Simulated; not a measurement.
# SnTl2Cl6Br, PBE: a self-consistent calculation at fixed positions

Program: an electronic-structure code (development build), plane waves with its own PAW datasets. The cell is a crystal's, with a point defect. It was generated, and needn't be a real material.

## Input

Lengths are in Å, energies in eV and positions fractional. Keys for the starting density, mixing and convergence are left out.

```yaml
crystal:
  lattice:
    - [0.078985, 5.376113, 5.329069]
    - [5.21732, -0.021549, 5.429603]
    - [5.146707, 5.406034, 0.049064]
  atoms:
    - { symbol: Sn, position: [0.006559, 0.991638, 0.977811] }
    - { symbol: Tl, position: [0.226173, 0.275898, 0.238951] }
    - { symbol: Tl, position: [0.703081, 0.767441, 0.77991] }
    - { symbol: Cl, position: [0.763632, 0.273574, 0.220347] }
    - { symbol: Cl, position: [0.224863, 0.753989, 0.27587] }
    - { symbol: Cl, position: [0.244144, 0.735464, 0.733026] }
    - { symbol: Cl, position: [0.750311, 0.208306, 0.760166] }
    - { symbol: Cl, position: [0.222953, 0.255733, 0.771557] }
    - { symbol: Cl, position: [0.768442, 0.778011, 0.244989] }
    - { symbol: Br, position: [0.411012, 0.777854, 0.386858] }
kpoints:
  mp_grid: { grid: [3, 3, 3], shift: [0.0, 0.0, 0.0] }
magnetization:
  spin_polarized: false
scf:
  occupations: { method: gaussian, width: 0.0225 }
  lower_state_search: "off"
hamiltonian:
  pseudopotentials: { kind: paw }
  xc: pbe
basis:
  ecutwfc: 420
```

## Result

- Free energy: -38175.4095 eV per cell, -3817.5410 eV per atom (its zero depends on the PAW datasets)
- Energy extrapolated to zero smearing: -38175.4073 eV per cell
- Valence electrons: 89
- k-points at the start of the run: 14
- Spin: not polarised

Electrons near each atom are the smooth valence density's integral over a sphere (radii in Å: Sn 1.40, Tl 1.40, Cl 1.28, Br 1.40). The spheres may overlap, only waves up to 11 Å⁻¹ are summed, and the values aren't ionic charges.

| Atom | Electrons |
|---|---|
| Sn 1 | 12.17 |
| Tl 2 | 11.08 |
| Tl 3 | 11.05 |
| Cl 4 | 6.16 |
| Cl 5 | 6.36 |
| Cl 6 | 6.38 |
| Cl 7 | 6.17 |
| Cl 8 | 6.17 |
| Cl 9 | 6.32 |
| Br 10 | 6.59 |

Long-wave Fourier components of the smooth valence density, as its integral over the cell times exp(-iG·r), in electrons:

| h k l | d, Å | Re | Im |
|---|---|---|---|
| 0 1 0 | 6.190 | 13.3 | 5.88 |
| 1 1 1 | 6.158 | 4.66 | 3.67 |
| 0 0 1 | 6.078 | 11.2 | -2.02 |
| 1 0 0 | 6.034 | 8.99 | -3.47 |
| 1 0 1 | 5.402 | 4.03 | 4.18 |
| 1 1 0 | 5.353 | 4.15 | -3.87 |
| 0 1 1 | 5.141 | 4.78 | -1.21 |
| 0 1 -1 | 3.821 | 14.2 | -7.69 |
| 2 1 1 | 3.784 | 20.9 | 5.54 |
| 1 2 1 | 3.762 | 14.7 | 0.42 |
| 1 1 2 | 3.727 | 20.4 | -0.39 |
| 1 -1 0 | 3.721 | 13.6 | 9.15 |
| 1 0 -1 | 3.656 | 19.6 | 4.64 |
| 1 -1 1 | 3.255 | 10.8 | 0.43 |

This state isn't known to be the ground state.
